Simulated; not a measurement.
# As2Zr2Be2, BLYP: a self-consistent calculation at fixed positions

Program: an electronic-structure code (development build), plane waves with its own PAW datasets. The cell is a known structure type with other elements put in, at an estimated volume, with no exact symmetry. It was generated, and needn't be a real material.

## Input

Lengths are in Å, energies in eV and positions fractional. Keys for the starting density, mixing and convergence are left out.

```yaml
crystal:
  lattice:
    - [3.87736223, -0.01166899, -0.0168026]
    - [-0.01166899, 3.89001605, -0.02466631]
    - [-0.02787295, -0.04091693, 6.46919825]
  atoms:
    - { symbol: As, position: [0.995453, 0.499056, 0.775372] }
    - { symbol: As, position: [0.480981, 0.002754, 0.213106] }
    - { symbol: Zr, position: [0.978506, 0.506581, 0.358102] }
    - { symbol: Zr, position: [0.50024, 0.002872, 0.64061] }
    - { symbol: Be, position: [0.996956, 0.994474, 0.008525] }
    - { symbol: Be, position: [0.491262, 0.495433, 0.00281] }
kpoints:
  mp_grid: { grid: [5, 5, 3], shift: [0.0, 0.0, 0.5] }
magnetization:
  spin_polarized: false
scf:
  occupations: { method: gaussian, width: 0.036 }
  lower_state_search: "off"
hamiltonian:
  pseudopotentials: { kind: paw }
  xc: blyp
basis:
  ecutwfc: 420
```

## Result

- Free energy: -18313.6009 eV per cell, -3052.2668 eV per atom (its zero depends on the PAW datasets)
- Energy extrapolated to zero smearing: -18313.5991 eV per cell
- Valence electrons: 58
- k-points at the start of the run: 38
- Spin: not polarised

Electrons near each atom are the smooth valence density's integral over a sphere (radii in Å: As 1.40, Zr 1.40, Be 1.31). The spheres may overlap, only waves up to 11 Å⁻¹ are summed, and the values aren't ionic charges.

| Atom | Electrons |
|---|---|
| As 1 | 14.39 |
| As 2 | 14.43 |
| Zr 3 | 10.11 |
| Zr 4 | 10.08 |
| Be 5 | 1.93 |
| Be 6 | 1.92 |

Long-wave Fourier components of the smooth valence density, as its integral over the cell times exp(-iG·r), in electrons:

| h k l | d, Å | Re | Im |
|---|---|---|---|
| 0 0 1 | 6.469 | -4.47 | 0.02 |
| 0 1 0 | 3.890 | -0.04 | -0.08 |
| 1 0 0 | 3.877 | 0.05 | -0.02 |
| 0 1 -1 | 3.352 | 0.51 | 10.7 |
| 1 0 -1 | 3.338 | 0.20 | -11.6 |
| 0 1 1 | 3.315 | 0.91 | -11.0 |
| 1 0 1 | 3.313 | -1.51 | 9.87 |
| 0 0 2 | 3.234 | -20.6 | -1.58 |
| 1 -1 0 | 2.754 | -28.7 | -2.56 |
| 1 1 0 | 2.738 | -28.6 | -1.63 |
| 1 -1 1 | 2.537 | 1.54 | 0.00 |
| 1 1 -1 | 2.535 | 4.16 | 0.17 |
| 1 -1 -1 | 2.532 | 4.70 | 0.50 |
| 1 1 1 | 2.508 | 2.03 | -0.16 |

This state isn't known to be the ground state.
